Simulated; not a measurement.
# Se4Sb2Tl2, r2SCAN: a self-consistent calculation at fixed positions

Program: an electronic-structure code (development build), plane waves with its own PAW datasets. The cell is strained, with displaced atoms. It was generated, and needn't be a real material.

## Input

Lengths are in Å, energies in eV and positions fractional. Keys for the starting density, mixing and convergence are left out.

```yaml
crystal:
  lattice:
    - [4.309001, 0.021384, 0.032568]
    - [0.023021, 4.68397, -0.05664]
    - [0.093496, -0.151039, 12.431316]
  atoms:
    - { symbol: Se, position: [0.026115, 0.510569, 0.258038] }
    - { symbol: Se, position: [0.49483, 0.484198, 0.760143] }
    - { symbol: Se, position: [0.00418, 0.472268, 0.705727] }
    - { symbol: Se, position: [0.533455, 0.475675, 0.219637] }
    - { symbol: Sb, position: [0.002966, 0.979407, 0.984523] }
    - { symbol: Sb, position: [0.513552, 0.049927, 0.511879] }
    - { symbol: Tl, position: [0.536011, 0.507115, 0.016029] }
    - { symbol: Tl, position: [0.944161, 0.488877, 0.488117] }
kpoints:
  mp_grid: { grid: [4, 4, 2], shift: [0.5, 0.0, 0.5] }
magnetization:
  spin_polarized: false
scf:
  occupations: { method: fermi_dirac }
  lower_state_search: "off"
hamiltonian:
  pseudopotentials: { kind: paw }
  xc: r2scan
basis:
  ecutwfc: 500
```

## Result

- Free energy: -57822.1646 eV per cell, -7227.7706 eV per atom (its zero depends on the PAW datasets)
- Energy extrapolated to zero smearing: -57822.0249 eV per cell
- Valence electrons: 120
- k-points at the start of the run: 16
- Spin: not polarised

Electrons near each atom are the smooth valence density's integral over a sphere (radii in Å: Se 1.40, Sb 1.40, Tl 1.40). The spheres may overlap, only waves up to 11 Å⁻¹ are summed, and the values aren't ionic charges.

| Atom | Electrons |
|---|---|
| Se 1 | 15.33 |
| Se 2 | 15.15 |
| Se 3 | 15.22 |
| Se 4 | 15.42 |
| Sb 5 | 12.92 |
| Sb 6 | 12.95 |
| Tl 7 | 11.31 |
| Tl 8 | 11.30 |

Long-wave Fourier components of the smooth valence density, as the integral over the cell of the density times exp(-iG·r), in electrons:

| h k l | d, Å | Re | Im |
|---|---|---|---|
| 0 0 1 | 12.428 | -1.17 | -0.03 |
| 0 0 2 | 6.214 | -7.20 | -9.63 |
| 0 1 0 | 4.683 | -49.6 | -7.12 |
| 0 1 -1 | 4.418 | -1.12 | 2.18 |
| 0 1 1 | 4.347 | 3.83 | 10.1 |
| 1 0 0 | 4.309 | -0.19 | 5.84 |
| 0 0 3 | 4.143 | 1.63 | 3.21 |
| 1 0 1 | 4.090 | -1.06 | -1.86 |
| 1 0 -1 | 4.052 | -4.32 | -1.19 |
| 0 1 -2 | 3.784 | 51.4 | -7.21 |
| 0 1 2 | 3.697 | 46.3 | 10.8 |
| 1 0 2 | 3.566 | 1.68 | 9.34 |
| 1 0 -2 | 3.516 | -0.56 | 1.67 |
| 1 1 0 | 3.187 | 1.36 | 1.39 |

This state isn't known to be the ground state.
